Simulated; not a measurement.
# Sn2As2Mo, r2SCAN: a self-consistent calculation at fixed positions

Program: an electronic-structure code (development build), plane waves with its own PAW datasets. The cell is a known structure type with other elements put in, at an estimated volume. It was generated, and needn't be a real material.

## Input

Lengths are in Å, energies in eV and positions fractional. Keys for the starting density, mixing and convergence are left out.

```yaml
crystal:
  lattice:
    - [2.004241, 3.471446, 0.0]
    - [-2.004241, 3.471446, 0.0]
    - [0.0, -2.314298, 8.494978]
  atoms:
    - { symbol: Sn, position: [0.0, 0.0, 0.0] }
    - { symbol: Sn, position: [0.5831, 0.5831, 0.7493] }
    - { symbol: As, position: [0.3848, 0.3848, 0.1544] }
    - { symbol: As, position: [0.2, 0.2, 0.6] }
    - { symbol: Mo, position: [0.7918, 0.7918, 0.3754] }
kpoints:
  mp_grid: { grid: [5, 5, 2], shift: [0.0, 0.0, 0.5] }
magnetization:
  spin_polarized: false
scf:
  occupations: { method: gaussian, width: 0.2025 }
  lower_state_search: "off"
hamiltonian:
  pseudopotentials: { kind: paw }
  xc: r2scan
basis:
  ecutwfc: 500
```

## Result

- Free energy: -26770.4414 eV per cell, -5354.0883 eV per atom (its zero depends on the PAW datasets)
- Energy extrapolated to zero smearing: -26770.3605 eV per cell
- Valence electrons: 72
- k-points at the start of the run: 15
- Spin: not polarised

Electrons near each atom are the smooth valence density's integral over a sphere (radii in Å: Sn 1.40, As 1.40, Mo 1.40). The spheres may overlap, only waves up to 11 Å⁻¹ are summed, and the values aren't ionic charges.

| Atom | Electrons |
|---|---|
| Sn 1 | 12.28 |
| Sn 2 | 12.30 |
| As 3 | 14.15 |
| As 4 | 14.17 |
| Mo 5 | 12.13 |

Long-wave Fourier components of the smooth valence density, as its integral over the cell times exp(-iG·r), in electrons:

| h k l | d, Å | Re | Im |
|---|---|---|---|
| 0 0 1 | 8.495 | 0.24 | 0.44 |
| 0 0 2 | 4.247 | -0.58 | -12.6 |
| 1 1 -1 | 3.440 | -1.35 | 4.71 |
| 0 1 0 | 3.440 | -1.35 | -4.71 |
| 1 0 0 | 3.440 | -1.35 | -4.71 |
| 1 1 0 | 3.349 | -1.43 | 0.95 |
| 0 1 -1 | 3.349 | -1.43 | -0.95 |
| 1 0 -1 | 3.349 | -1.43 | -0.95 |
| 0 1 1 | 3.048 | 1.30 | -1.74 |
| 1 0 1 | 3.048 | 1.30 | -1.74 |
| 1 1 -2 | 3.048 | 1.30 | 1.74 |
| 0 1 -2 | 2.869 | 40.0 | -10.3 |
| 1 0 -2 | 2.869 | 40.0 | -10.3 |
| 1 1 1 | 2.869 | 40.0 | 10.3 |

This state isn't known to be the ground state.
